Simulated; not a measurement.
# Ba2Tm2Ag2In6, PBE: a self-consistent calculation at fixed positions

Program: an electronic-structure code (development build), plane waves with its own PAW datasets. The cell is a known structure type with other elements put in, at an estimated volume. It was generated, and needn't be a real material.

## Input

Lengths are in Å, energies in eV and positions fractional. Keys for the starting density, mixing and convergence are left out.

```yaml
crystal:
  lattice:
    - [4.231082, 0.0, 0.0]
    - [2.115541, -7.019516, 0.0]
    - [0.0, 0.0, -10.712605]
  atoms:
    - { symbol: Ba, position: [0.75483, 0.49034, 0.75] }
    - { symbol: Ba, position: [0.24517, 0.50966, 0.25] }
    - { symbol: Tm, position: [0.0, 0.0, 0.0] }
    - { symbol: Tm, position: [0.0, 0.0, 0.5] }
    - { symbol: Ag, position: [0.46833, 0.06334, 0.75] }
    - { symbol: Ag, position: [0.53167, 0.93666, 0.25] }
    - { symbol: In, position: [0.36053, 0.27894, 0.94967] }
    - { symbol: In, position: [0.63947, 0.72106, 0.44967] }
    - { symbol: In, position: [0.63947, 0.72106, 0.05033] }
    - { symbol: In, position: [0.36053, 0.27894, 0.55033] }
    - { symbol: In, position: [0.07954, 0.84092, 0.75] }
    - { symbol: In, position: [0.92046, 0.15908, 0.25] }
kpoints:
  mp_grid: { grid: [5, 3, 2], shift: [0.5, 0.0, 0.5] }
magnetization:
  spin_polarized: false
scf:
  occupations: { method: fermi_dirac }
  lower_state_search: "off"
hamiltonian:
  pseudopotentials: { kind: paw }
  xc: pbe
basis:
  ecutwfc: 420
```

## Result

- Free energy: -86489.1908 eV per cell, -7207.4326 eV per atom (its zero depends on the PAW datasets)
- Energy extrapolated to zero smearing: -86488.7671 eV per cell
- Valence electrons: 182
- k-points at the start of the run: 8
- Spin: not polarised

Electrons near each atom are the smooth valence density's integral over a sphere (radii in Å: Ba 1.40, Tm 1.40, Ag 1.40, In 1.40). The spheres may overlap, only waves up to 11 Å⁻¹ are summed, and the values aren't ionic charges.

| Atom | Electrons |
|---|---|
| Ba 1 | 7.46 |
| Ba 2 | 7.46 |
| Tm 3 | 21.03 |
| Tm 4 | 21.03 |
| Ag 5 | 18.26 |
| Ag 6 | 18.26 |
| In 7 | 11.55 |
| In 8 | 11.55 |
| In 9 | 11.55 |
| In 10 | 11.55 |
| In 11 | 11.64 |
| In 12 | 11.64 |

Long-wave Fourier components of the smooth valence density, as its integral over the cell times exp(-iG·r), in electrons:

| h k l | d, Å | Re | Im |
|---|---|---|---|
| 0 1 0 | 7.019 | 62.7 | 0.00 |
| 0 1 1 | 5.871 | 8.86 | 0.00 |
| 0 1 -1 | 5.871 | -8.86 | 0.00 |
| 0 0 2 | 5.356 | 6.34 | 0.00 |
| 0 1 2 | 4.258 | 3.87 | 0.00 |
| 0 1 -2 | 4.258 | 3.87 | 0.00 |
| 1 0 0 | 4.051 | -0.20 | 0.00 |
| 1 1 0 | 4.051 | -0.19 | 0.00 |
| 1 0 1 | 3.789 | 13.3 | 0.00 |
| 1 0 -1 | 3.789 | -13.3 | 0.00 |
| 1 1 1 | 3.789 | -13.3 | 0.00 |
| 1 1 -1 | 3.789 | 13.3 | 0.00 |
| 0 2 0 | 3.510 | 23.3 | 0.00 |
| 0 2 1 | 3.335 | -0.15 | 0.00 |

This state isn't known to be the ground state.
